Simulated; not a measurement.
# Ni4Cl2, PBE: a self-consistent calculation at fixed positions

Program: an electronic-structure code (development build), plane waves with its own PAW datasets. The cell is a known structure type with other elements put in, at an estimated volume. It was generated, and needn't be a real material.

## Input

Lengths are in Å, energies in eV and positions fractional. Keys for the starting density, mixing and convergence are left out.

```yaml
crystal:
  lattice:
    - [0.0, 3.595434, 3.595434]
    - [3.595434, 0.0, 3.595434]
    - [3.595434, 3.595434, 0.0]
  atoms:
    - { symbol: Ni, position: [0.625, 0.625, 0.625] }
    - { symbol: Ni, position: [0.125, 0.625, 0.625] }
    - { symbol: Ni, position: [0.625, 0.625, 0.125] }
    - { symbol: Ni, position: [0.625, 0.125, 0.625] }
    - { symbol: Cl, position: [0.0, 0.0, 0.0] }
    - { symbol: Cl, position: [0.25, 0.25, 0.25] }
kpoints:
  mp_grid: { grid: [4, 4, 4], shift: [0.0, 0.0, 0.0] }
magnetization:
  spin_polarized: false
scf:
  occupations: { method: fermi_dirac }
  lower_state_search: "off"
hamiltonian:
  pseudopotentials: { kind: paw }
  xc: pbe
basis:
  ecutwfc: 420
```

## Result

- Free energy: -25513.6271 eV per cell, -4252.2712 eV per atom (its zero depends on the PAW datasets)
- Energy extrapolated to zero smearing: -25513.3866 eV per cell
- Valence electrons: 86
- k-points at the start of the run: 8
- Spin: not polarised

Electrons near each atom are the smooth valence density's integral over a sphere (radii in Å: Ni 1.38, Cl 1.28). The spheres may overlap, only waves up to 11 Å⁻¹ are summed, and the values aren't ionic charges.

| Atom | Electrons |
|---|---|
| Ni 1 | 17.33 |
| Ni 2 | 17.33 |
| Ni 3 | 17.33 |
| Ni 4 | 17.33 |
| Cl 5 | 6.11 |
| Cl 6 | 6.11 |

Long-wave Fourier components of the smooth valence density, as its integral over the cell times exp(-iG·r), in electrons:

| h k l | d, Å | Re | Im |
|---|---|---|---|
| 0 0 1 | 4.152 | -16.8 | 16.8 |
| 0 1 0 | 4.152 | -16.8 | 16.8 |
| 1 0 0 | 4.152 | -16.8 | 16.8 |
| 1 1 1 | 4.152 | -16.8 | -16.8 |
| 0 1 -1 | 2.542 | 5.38 | 0.00 |
| 1 0 -1 | 2.542 | 5.38 | 0.00 |
| 1 1 2 | 2.542 | 5.38 | 0.00 |
| 1 2 1 | 2.542 | 5.38 | 0.00 |
| 1 -1 0 | 2.542 | 5.38 | 0.00 |
| 2 1 1 | 2.542 | 5.38 | 0.00 |
| 0 1 2 | 2.168 | 17.6 | 17.6 |
| 0 2 1 | 2.168 | 17.6 | 17.6 |
| 1 0 2 | 2.168 | 17.6 | 17.6 |
| 1 1 -1 | 2.168 | 17.6 | -17.6 |

This state isn't known to be the ground state.
